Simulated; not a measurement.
# In4Te2O10, r2SCAN: a self-consistent calculation at fixed positions

Program: an electronic-structure code (development build), plane waves with its own PAW datasets. The cell is a known structure type with other elements put in, then strained and with its atoms displaced. It was generated, and needn't be a real material.

## Input

Lengths are in Å, energies in eV and positions fractional. Keys for the starting density, mixing and convergence are left out.

```yaml
crystal:
  lattice:
    - [0.108114, 5.497006, -0.039317]
    - [6.20929, -2.624581, -0.164319]
    - [-2.033188, 2.746731, -6.237928]
  atoms:
    - { symbol: In, position: [0.292163, 0.403701, 0.807234] }
    - { symbol: In, position: [0.290367, 0.879361, 0.319675] }
    - { symbol: In, position: [0.617655, 0.022795, 0.794057] }
    - { symbol: In, position: [0.59099, 0.506137, 0.295658] }
    - { symbol: Te, position: [0.982634, 0.717748, 0.799826] }
    - { symbol: Te, position: [0.95835, 0.236626, 0.318897] }
    - { symbol: O, position: [0.677068, 0.511763, 0.949827] }
    - { symbol: O, position: [0.845879, 0.010566, 0.467898] }
    - { symbol: O, position: [0.214148, 0.904571, 0.71179] }
    - { symbol: O, position: [0.986461, 0.413595, 0.187326] }
    - { symbol: O, position: [0.086551, 0.469057, 0.560797] }
    - { symbol: O, position: [0.828867, 0.947835, 0.049125] }
    - { symbol: O, position: [0.599702, 0.236259, 0.426827] }
    - { symbol: O, position: [0.205556, 0.765883, 0.951388] }
    - { symbol: O, position: [0.266144, 0.197027, 0.167772] }
    - { symbol: O, position: [0.73904, 0.728483, 0.678807] }
kpoints:
  mp_grid: { grid: [4, 3, 3], shift: [0.0, 0.0, 0.0] }
magnetization:
  spin_polarized: false
scf:
  occupations: { method: fermi_dirac }
  lower_state_search: "off"
hamiltonian:
  pseudopotentials: { kind: paw }
  xc: r2scan
basis:
  ecutwfc: 500
```

## Result

- Free energy: -42107.8712 eV per cell, -2631.7420 eV per atom (its zero depends on the PAW datasets)
- Energy extrapolated to zero smearing: -42107.8392 eV per cell
- Valence electrons: 144
- k-points at the start of the run: 19
- Spin: not polarised

Electrons near each atom are the smooth valence density's integral over a sphere (radii in Å: In 1.40, Te 1.40, O 0.95). The spheres may overlap, only waves up to 11 Å⁻¹ are summed, and the values aren't ionic charges.

| Atom | Electrons |
|---|---|
| In 1 | 11.23 |
| In 2 | 11.14 |
| In 3 | 11.27 |
| In 4 | 11.20 |
| Te 5 | 16.69 |
| Te 6 | 16.26 |
| O 7 | 5.66 |
| O 8 | 5.70 |
| O 9 | 6.20 |
| O 10 | 5.93 |
| O 11 | 5.85 |
| O 12 | 5.72 |
| O 13 | 5.82 |
| O 14 | 5.85 |
| O 15 | 5.96 |
| O 16 | 5.81 |

Long-wave Fourier components of the smooth valence density, as its integral over the cell times exp(-iG·r), in electrons:

| h k l | d, Å | Re | Im |
|---|---|---|---|
| 0 0 1 | 6.277 | -0.84 | 1.62 |
| 0 1 0 | 5.992 | -0.89 | 1.33 |
| 0 1 -1 | 5.144 | 23.7 | 8.61 |
| 1 0 0 | 4.898 | 13.8 | 1.65 |
| 1 -1 1 | 4.795 | 14.5 | -6.69 |
| 1 0 1 | 4.532 | 0.80 | -3.83 |
| 1 -1 0 | 4.389 | -3.15 | -2.38 |
| 0 1 1 | 3.816 | -28.4 | 10.7 |
| 1 0 -1 | 3.421 | -1.85 | -3.48 |
| 1 -1 2 | 3.413 | 4.11 | -3.30 |
| 1 1 0 | 3.388 | 1.69 | 4.68 |
| 1 -2 1 | 3.262 | 1.35 | 0.67 |
| 0 1 -2 | 3.186 | 1.29 | -0.36 |
| 0 0 2 | 3.138 | -28.8 | 24.1 |

This state isn't known to be the ground state.
